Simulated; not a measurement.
# Ho2Ga6, r2SCAN +U: a self-consistent calculation at fixed positions

Program: an electronic-structure code (development build), plane waves with its own PAW datasets. The cell matches entry 1523404 of the Crystallography Open Database, at 1.004 times its volume per atom.

## Input

Lengths are in Å, energies in eV and positions fractional. Keys for the starting density, mixing and convergence are left out.

```yaml
crystal:
  lattice:
    - [4.2405884, 0.0, 0.0]
    - [0.0, 4.2405884, 0.0]
    - [0.0, 0.0, 8.48117679]
  atoms:
    - { symbol: Ho, position: [0.0, 0.0, 0.0], spin: 4.0 }
    - { symbol: Ho, position: [0.0, 0.0, 0.5], spin: 4.0 }
    - { symbol: Ga, position: [0.0, 0.5, 0.25] }
    - { symbol: Ga, position: [0.0, 0.5, 0.75] }
    - { symbol: Ga, position: [0.5, 0.0, 0.25] }
    - { symbol: Ga, position: [0.5, 0.0, 0.75] }
    - { symbol: Ga, position: [0.5, 0.5, 0.0] }
    - { symbol: Ga, position: [0.5, 0.5, 0.5] }
kpoints:
  mp_grid: { grid: [4, 4, 2], shift: [0.5, 0.5, 0.5] }
magnetization:
  spin_polarized: true
scf:
  occupations: { method: fermi_dirac, width: 0.0162 }
hamiltonian:
  pseudopotentials: { kind: paw }
  xc: r2scan
  hubbard:
    projectors: all-electron-ortho-atomic
    sites: [{ species: Ho, l: f, u_eff: 2.74 }]
basis:
  ecutwfc: 500
```

## Result

- Free energy: -45409.4779 eV per cell, -5676.1847 eV per atom (its zero depends on the PAW datasets)
- Energy extrapolated to zero smearing: -45409.4758 eV per cell
- Valence electrons: 120
- k-points at the start of the run: 16 (the crystal's symmetry wasn't imposed)
- Spin: collinear
- Total spin moment of the cell: about 8.5 μB

Electrons near each atom are the smooth valence density's integral over a sphere (radii in Å: Ho 1.40, Ga 1.40). The spheres may overlap, only waves up to 11 Å⁻¹ are summed, and the values aren't ionic charges. The spin moments are the program's own, from other spheres that don't overlap.

| Atom | Electrons | Spin moment, μB |
|---|---|---|
| Ho 1 | 18.80 | 4.09 |
| Ho 2 | 18.80 | 4.09 |
| Ga 3 | 11.94 | 0.02 |
| Ga 4 | 11.94 | 0.02 |
| Ga 5 | 11.94 | 0.02 |
| Ga 6 | 11.94 | 0.02 |
| Ga 7 | 11.94 | 0.02 |
| Ga 8 | 11.94 | 0.02 |

Long-wave Fourier components of the smooth valence density, as its integral over the cell times exp(-iG·r), in electrons:

| h k l | d, Å | Re | Im |
|---|---|---|---|
| 0 1 0 | 4.241 | 11.5 | 0.00 |
| 1 0 0 | 4.241 | 11.5 | 0.00 |
| 0 0 2 | 4.241 | 11.5 | 0.00 |
| 1 1 0 | 2.998 | 8.46 | 0.00 |
| 1 -1 0 | 2.998 | 8.43 | 0.00 |
| 0 1 2 | 2.998 | 8.46 | 0.00 |
| 0 1 -2 | 2.998 | 8.43 | 0.00 |
| 1 0 2 | 2.998 | 8.46 | 0.00 |
| 1 0 -2 | 2.998 | 8.43 | 0.00 |
| 1 1 2 | 2.448 | 70.7 | 0.00 |
| 1 1 -2 | 2.448 | 70.7 | 0.00 |
| 1 -1 2 | 2.448 | 70.7 | 0.00 |
| 1 -1 -2 | 2.448 | 70.7 | 0.00 |
| 0 2 0 | 2.120 | 63.1 | 0.00 |

This state isn't known to be the ground state. An open f shell has many self-consistent states, and a run often ends in a higher one.
